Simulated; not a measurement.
# Pt2F8, PBE: a self-consistent calculation at fixed positions

Program: an electronic-structure code (development build), plane waves with its own PAW datasets. The cell matches entry 4030430 of the Crystallography Open Database, at 1.048 times its volume per atom.

## Input

Lengths are in Å, energies in eV and positions fractional. Keys for the starting density, mixing and convergence are left out.

```yaml
crystal:
  lattice:
    - [0.0, 4.715214, 2.901045]
    - [0.0, -4.715214, 2.901045]
    - [4.870627, 0.0, -2.901045]
  atoms:
    - { symbol: Pt, position: [0.0, 0.0, 0.0] }
    - { symbol: Pt, position: [0.75, 0.25, 0.5] }
    - { symbol: F, position: [0.2787, 0.0055, 0.3182] }
    - { symbol: F, position: [0.6873, 0.9605, 0.6818] }
    - { symbol: F, position: [0.7105, 0.9373, 0.1818] }
    - { symbol: F, position: [0.7555, 0.5287, 0.8182] }
    - { symbol: F, position: [0.7701, 0.4919, 0.326] }
    - { symbol: F, position: [0.1659, 0.4441, 0.674] }
    - { symbol: F, position: [0.1941, 0.4159, 0.174] }
    - { symbol: F, position: [0.2419, 0.0201, 0.826] }
kpoints:
  mp_grid: { grid: [4, 4, 4], shift: [0.5, 0.5, 0.5] }
magnetization:
  spin_polarized: false
scf:
  occupations: { method: cold, width: 0.0365 }
  lower_state_search: "off"
hamiltonian:
  pseudopotentials: { kind: paw }
  xc: pbe
basis:
  ecutwfc: 420
```

## Result

- Free energy: -31503.0915 eV per cell, -3150.3091 eV per atom (its zero depends on the PAW datasets)
- Energy extrapolated to zero smearing: -31503.0915 eV per cell
- Valence electrons: 92
- k-points at the start of the run: 15
- Spin: not polarised

Electrons near each atom are the smooth valence density's integral over a sphere (radii in Å: Pt 1.40, F 0.96). The spheres may overlap, only waves up to 11 Å⁻¹ are summed, and the values aren't ionic charges.

| Atom | Electrons |
|---|---|
| Pt 1 | 17.42 |
| Pt 2 | 17.42 |
| F 3 | 6.67 |
| F 4 | 6.67 |
| F 5 | 6.67 |
| F 6 | 6.67 |
| F 7 | 6.70 |
| F 8 | 6.70 |
| F 9 | 6.70 |
| F 10 | 6.70 |

Long-wave Fourier components of the smooth valence density, as its integral over the cell times exp(-iG·r), in electrons:

| h k l | d, Å | Re | Im |
|---|---|---|---|
| 0 1 0 | 4.407 | 14.0 | -15.2 |
| 0 1 -1 | 4.407 | 15.2 | 14.0 |
| 1 0 0 | 4.407 | 15.2 | 14.0 |
| 1 0 -1 | 4.407 | 14.0 | -15.2 |
| 1 -1 1 | 3.388 | 26.4 | 0.00 |
| 1 -1 -1 | 3.388 | 26.4 | 0.00 |
| 0 1 1 | 2.714 | 9.44 | 9.54 |
| 0 1 -2 | 2.714 | 9.54 | -9.44 |
| 1 0 1 | 2.714 | 9.54 | -9.44 |
| 1 0 -2 | 2.714 | 9.44 | 9.54 |
| 1 -2 0 | 2.659 | 8.87 | -9.04 |
| 1 -2 1 | 2.659 | 9.04 | 8.87 |
| 2 -1 0 | 2.659 | 9.04 | -8.87 |
| 2 -1 -1 | 2.659 | 8.87 | 9.04 |

This state isn't known to be the ground state.
